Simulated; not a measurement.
# SiMn3, r2SCANh: a self-consistent calculation at fixed positions

Program: an electronic-structure code (development build), plane waves with its own PAW datasets. The cell matches entry 1539315 of the Crystallography Open Database, at 0.997 times its volume per atom.

## Input

Lengths are in Å, energies in eV and positions fractional. Keys for the starting density, mixing and convergence are left out.

```yaml
crystal:
  lattice:
    - [0.0, 2.85501945, 2.85501945]
    - [2.85501945, 0.0, 2.85501945]
    - [2.85501945, 2.85501945, 0.0]
  atoms:
    - { symbol: Si, position: [0.0, 0.0, 0.0] }
    - { symbol: Mn, position: [0.5, 0.5, 0.5], spin: 4.5 }
    - { symbol: Mn, position: [0.25, 0.25, 0.25], spin: 4.5 }
    - { symbol: Mn, position: [0.75, 0.75, 0.75], spin: 4.5 }
kpoints:
  mp_grid: { grid: [6, 6, 6], shift: [0, 0, 0] }
magnetization:
  spin_polarized: true
scf:
  occupations: { method: fermi_dirac }
hamiltonian:
  pseudopotentials: { kind: paw }
  xc: r2scanh
basis:
  ecutwfc: 500
```

## Result

- Free energy: -12348.8850 eV per cell, -3087.2213 eV per atom (its zero depends on the PAW datasets)
- Energy extrapolated to zero smearing: -12348.8633 eV per cell
- Valence electrons: 49
- k-points at the start of the run: 16
- Spin: collinear
- Total spin moment of the cell: about 2.4 μB

Electrons near each atom are the smooth valence density's integral over a sphere (radii in Å: Si 1.40, Mn 1.40). The spheres may overlap, only waves up to 11 Å⁻¹ are summed, and the values aren't ionic charges. The spin moments are the program's own, from other spheres that don't overlap.

| Atom | Electrons | Spin moment, μB |
|---|---|---|
| Si 1 | 3.94 | -0.11 |
| Mn 2 | 14.86 | -3.65 |
| Mn 3 | 15.00 | 3.08 |
| Mn 4 | 15.00 | 3.08 |

Long-wave Fourier components of the smooth valence density, as its integral over the cell times exp(-iG·r), in electrons:

| h k l | d, Å | Re | Im |
|---|---|---|---|
| 0 1 0 | 3.297 | -9.56 | 0.00 |
| 1 0 0 | 3.297 | -9.56 | 0.00 |
| 0 0 1 | 3.297 | -9.56 | 0.00 |
| 1 1 1 | 3.297 | -9.56 | 0.00 |
| 0 1 1 | 2.855 | -9.22 | 0.00 |
| 1 0 1 | 2.855 | -9.22 | 0.00 |
| 1 1 0 | 2.855 | -9.22 | 0.00 |
| 0 1 -1 | 2.019 | 22.6 | 0.00 |
| 1 0 -1 | 2.019 | 22.6 | 0.00 |
| 1 1 2 | 2.019 | 22.6 | 0.00 |
| 1 2 1 | 2.019 | 22.6 | 0.00 |
| 1 -1 0 | 2.019 | 22.6 | 0.00 |
| 2 1 1 | 2.019 | 22.6 | 0.00 |
| 0 2 1 | 1.722 | -6.51 | 0.00 |

This state isn't known to be the ground state.
